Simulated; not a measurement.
# K4Ru2As4, a composed functional: a self-consistent calculation at fixed positions

Program: an electronic-structure code (development build), plane waves with its own PAW datasets. The cell is a known structure type with other elements put in, at an estimated volume. It was generated, and needn't be a real material.

## Input

Lengths are in Å, energies in eV and positions fractional. Keys for the starting density, mixing and convergence are left out.

```yaml
crystal:
  lattice:
    - [0.0, 0.0, 6.524301]
    - [6.876649, -3.628104, 3.26215]
    - [6.876649, 3.628104, -3.26215]
  atoms:
    - { symbol: K, position: [0.34, 0.0129, 0.6929] }
    - { symbol: K, position: [0.66, 0.9871, 0.3071] }
    - { symbol: K, position: [0.16, 0.6929, 0.0129] }
    - { symbol: K, position: [0.84, 0.3071, 0.9871] }
    - { symbol: Ru, position: [0.25, 0.5, 0.5] }
    - { symbol: Ru, position: [0.75, 0.5, 0.5] }
    - { symbol: As, position: [0.3252, 0.773, 0.4234] }
    - { symbol: As, position: [0.6748, 0.227, 0.5766] }
    - { symbol: As, position: [0.1748, 0.4234, 0.773] }
    - { symbol: As, position: [0.8252, 0.5766, 0.227] }
kpoints:
  mp_grid: { grid: [4, 3, 3], shift: [0.5, 0.5, 0.5] }
magnetization:
  spin_polarized: false
scf:
  occupations: { method: gaussian, width: 0.0528 }
  lower_state_search: "off"
hamiltonian:
  pseudopotentials: { kind: paw }
  xc: { exchange: b88, correlation: lyp }
basis:
  ecutwfc: 420
```

## Result

- Free energy: -37430.2112 eV per cell, -3743.0211 eV per atom (its zero depends on the PAW datasets)
- Energy extrapolated to zero smearing: -37430.2041 eV per cell
- Valence electrons: 128
- k-points at the start of the run: 12
- Spin: not polarised

Electrons near each atom are the smooth valence density's integral over a sphere (radii in Å: K 1.40, Ru 1.40, As 1.40). The spheres may overlap, only waves up to 11 Å⁻¹ are summed, and the values aren't ionic charges.

| Atom | Electrons |
|---|---|
| K 1 | 7.82 |
| K 2 | 7.82 |
| K 3 | 7.82 |
| K 4 | 7.82 |
| Ru 5 | 15.09 |
| Ru 6 | 15.09 |
| As 7 | 14.09 |
| As 8 | 14.09 |
| As 9 | 14.09 |
| As 10 | 14.09 |

Long-wave Fourier components of the smooth valence density, as its integral over the cell times exp(-iG·r), in electrons:

| h k l | d, Å | Re | Im |
|---|---|---|---|
| 0 1 1 | 6.877 | 38.7 | 0.00 |
| 0 0 1 | 6.418 | -38.9 | 0.00 |
| 0 1 0 | 6.418 | -38.9 | 0.00 |
| 1 0 -2 | 3.964 | -19.6 | 0.00 |
| 1 1 1 | 3.964 | -19.6 | 0.00 |
| 1 2 0 | 3.964 | 19.6 | 0.00 |
| 1 -1 -1 | 3.964 | 19.6 | 0.00 |
| 0 1 2 | 3.876 | -29.3 | 0.00 |
| 0 2 1 | 3.876 | -29.3 | 0.00 |
| 0 1 -1 | 3.628 | -14.4 | 0.00 |
| 0 2 2 | 3.438 | -32.1 | 0.00 |
| 2 1 -1 | 3.262 | 43.4 | 0.00 |
| 0 0 2 | 3.209 | 14.5 | 0.00 |
| 0 2 0 | 3.209 | 14.5 | 0.00 |

This state isn't known to be the ground state.
